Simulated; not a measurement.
# F6SnNi, PBE with spin-orbit coupling: a self-consistent calculation at fixed positions

Program: an electronic-structure code (development build), plane waves with its own PAW datasets. The cell is a known structure type with other elements put in, at an estimated volume. It was generated, and needn't be a real material.

## Input

Lengths are in Å, energies in eV and positions fractional. Keys for the starting density, mixing and convergence are left out.

```yaml
crystal:
  lattice:
    - [2.9481453, 1.47648937, 4.18510256]
    - [-2.21970824, 4.48533521, 0.0]
    - [-2.44655429, 1.47648937, 4.18510256]
  atoms:
    - { symbol: F, position: [0.748, 0.247, 0.123] }
    - { symbol: F, position: [0.252, 0.753, 0.877] }
    - { symbol: F, position: [0.737, 0.61, 0.529] }
    - { symbol: F, position: [0.263, 0.39, 0.471] }
    - { symbol: Sn, position: [0.5, 0.5, 0.0] }
    - { symbol: Ni, position: [0.0, 0.0, 0.0], spin: 2, spin_axis: [-0.48278, 0.29136, 0.82585] }
    - { symbol: F, position: [0.25, 0.133, 0.114] }
    - { symbol: F, position: [0.75, 0.867, 0.886] }
kpoints:
  mp_grid: { grid: [4, 4, 5], shift: [0.0, 0.5, 0.0] }
magnetization:
  noncollinear: true
  spin_orbit: true
scf:
  occupations: { method: fermi_dirac }
hamiltonian:
  pseudopotentials: { kind: paw_fr }
  xc: pbe
basis:
  ecutwfc: 420
```

## Result

- Free energy: -16716.6731 eV per cell, -2089.5841 eV per atom (its zero depends on the PAW datasets)
- Energy extrapolated to zero smearing: -16716.6727 eV per cell
- Valence electrons: 74
- k-points at the start of the run: 40
- Spin: spinor wavefunctions
- Total spin moment of the cell: about (-1.0, 0.6, 1.6) μB

Electrons near each atom are the smooth valence density's integral over a sphere (radii in Å: F 0.96, Sn 1.40, Ni 1.38). The spheres may overlap, only waves up to 11 Å⁻¹ are summed, and the values aren't ionic charges. The spin moments are the program's own, under a smooth weight round each atom that overlaps its neighbours', so an atom can show some of a neighbour's spin and they needn't add up to the total.

| Atom | Electrons | Spin moment (x, y, z), μB |
|---|---|---|
| F 1 | 6.78 | -0.06, 0.04, 0.10 |
| F 2 | 6.78 | -0.06, 0.04, 0.10 |
| F 3 | 6.77 | -0.04, 0.02, 0.06 |
| F 4 | 6.77 | -0.04, 0.02, 0.06 |
| Sn 5 | 13.36 | -0.01, 0.01, 0.02 |
| Ni 6 | 17.85 | -0.81, 0.49, 1.38 |
| F 7 | 6.79 | -0.06, 0.04, 0.10 |
| F 8 | 6.79 | -0.06, 0.04, 0.10 |

Long-wave Fourier components of the smooth valence density, as the integral over the cell of the density times exp(-iG·r), in electrons:

| h k l | d, Å | Re | Im |
|---|---|---|---|
| 1 0 0 | 4.538 | 3.89 | 0.00 |
| 0 1 0 | 4.230 | 4.13 | 0.00 |
| 1 0 1 | 4.185 | 4.31 | 0.00 |
| 0 1 1 | 4.128 | 4.89 | 0.00 |
| 0 0 1 | 3.798 | 29.8 | 0.00 |
| 1 1 1 | 3.642 | 28.9 | 0.00 |
| 1 -1 0 | 3.639 | 28.8 | 0.00 |
| 1 1 0 | 2.738 | 17.0 | 0.00 |
| 1 -1 -1 | 2.682 | 14.5 | 0.00 |
| 2 0 1 | 2.654 | 14.9 | 0.00 |
| 1 -1 1 | 2.577 | 8.06 | 0.00 |
| 1 1 2 | 2.531 | 4.11 | 0.00 |
| 0 2 1 | 2.501 | 4.68 | 0.00 |
| 1 0 -1 | 2.366 | 7.35 | 0.00 |

This state isn't known to be the ground state.
